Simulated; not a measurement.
# Br6SnK2, PBE: a self-consistent calculation at fixed positions

Program: an electronic-structure code (development build), plane waves with its own PAW datasets. The cell is a known structure type with other elements put in, then strained and with its atoms displaced. It was generated, and needn't be a real material.

## Input

Lengths are in Å, energies in eV and positions fractional. Keys for the starting density, mixing and convergence are left out.

```yaml
crystal:
  lattice:
    - [0.06402, 5.151632, 5.130888]
    - [5.173715, 0.056208, 5.138701]
    - [5.252667, 5.238397, -0.022744]
  atoms:
    - { symbol: Br, position: [0.790935, 0.219259, 0.228594] }
    - { symbol: Br, position: [0.276788, 0.703175, 0.272114] }
    - { symbol: Br, position: [0.242731, 0.763682, 0.761346] }
    - { symbol: Br, position: [0.717083, 0.283932, 0.79258] }
    - { symbol: Br, position: [0.263745, 0.217682, 0.765618] }
    - { symbol: Br, position: [0.762592, 0.729745, 0.224301] }
    - { symbol: Sn, position: [0.52905, 0.453126, 0.531876] }
    - { symbol: K, position: [0.226601, 0.199452, 0.271716] }
    - { symbol: K, position: [0.720108, 0.757305, 0.727817] }
kpoints:
  mp_grid: { grid: [3, 3, 3], shift: [0.0, 0.5, 0.5] }
magnetization:
  spin_polarized: false
scf:
  occupations: { method: fermi_dirac }
  lower_state_search: "off"
hamiltonian:
  pseudopotentials: { kind: paw }
  xc: pbe
basis:
  ecutwfc: 420
```

## Result

- Free energy: -25808.4283 eV per cell, -2867.6031 eV per atom (its zero depends on the PAW datasets)
- Energy extrapolated to zero smearing: -25808.4278 eV per cell
- Valence electrons: 74
- k-points at the start of the run: 14
- Spin: not polarised

Electrons near each atom are the smooth valence density's integral over a sphere (radii in Å: Br 1.40, Sn 1.40, K 1.40). The spheres may overlap, only waves up to 11 Å⁻¹ are summed, and the values aren't ionic charges.

| Atom | Electrons |
|---|---|
| Br 1 | 6.06 |
| Br 2 | 6.08 |
| Br 3 | 6.07 |
| Br 4 | 6.17 |
| Br 5 | 6.10 |
| Br 6 | 6.07 |
| Sn 7 | 12.22 |
| K 8 | 7.80 |
| K 9 | 7.80 |

Long-wave Fourier components of the smooth valence density, as its integral over the cell times exp(-iG·r), in electrons:

| h k l | d, Å | Re | Im |
|---|---|---|---|
| 0 0 1 | 6.036 | -10.3 | 2.15 |
| 1 1 1 | 6.000 | -10.6 | 0.54 |
| 0 1 0 | 5.915 | -9.39 | -2.80 |
| 1 0 0 | 5.902 | -12.2 | 1.74 |
| 0 1 1 | 5.180 | 6.95 | -1.30 |
| 1 0 1 | 5.165 | 7.29 | -5.91 |
| 1 1 0 | 5.146 | 8.22 | -3.70 |
| 1 1 2 | 3.709 | 12.5 | 4.55 |
| 0 1 -1 | 3.656 | 11.9 | 3.23 |
| 1 0 -1 | 3.656 | 12.8 | 5.69 |
| 1 2 1 | 3.646 | 11.5 | 3.73 |
| 2 1 1 | 3.635 | 11.6 | 2.62 |
| 1 -1 0 | 3.608 | 12.8 | -4.43 |
| 0 1 2 | 3.149 | -6.04 | 0.32 |

This state isn't known to be the ground state.
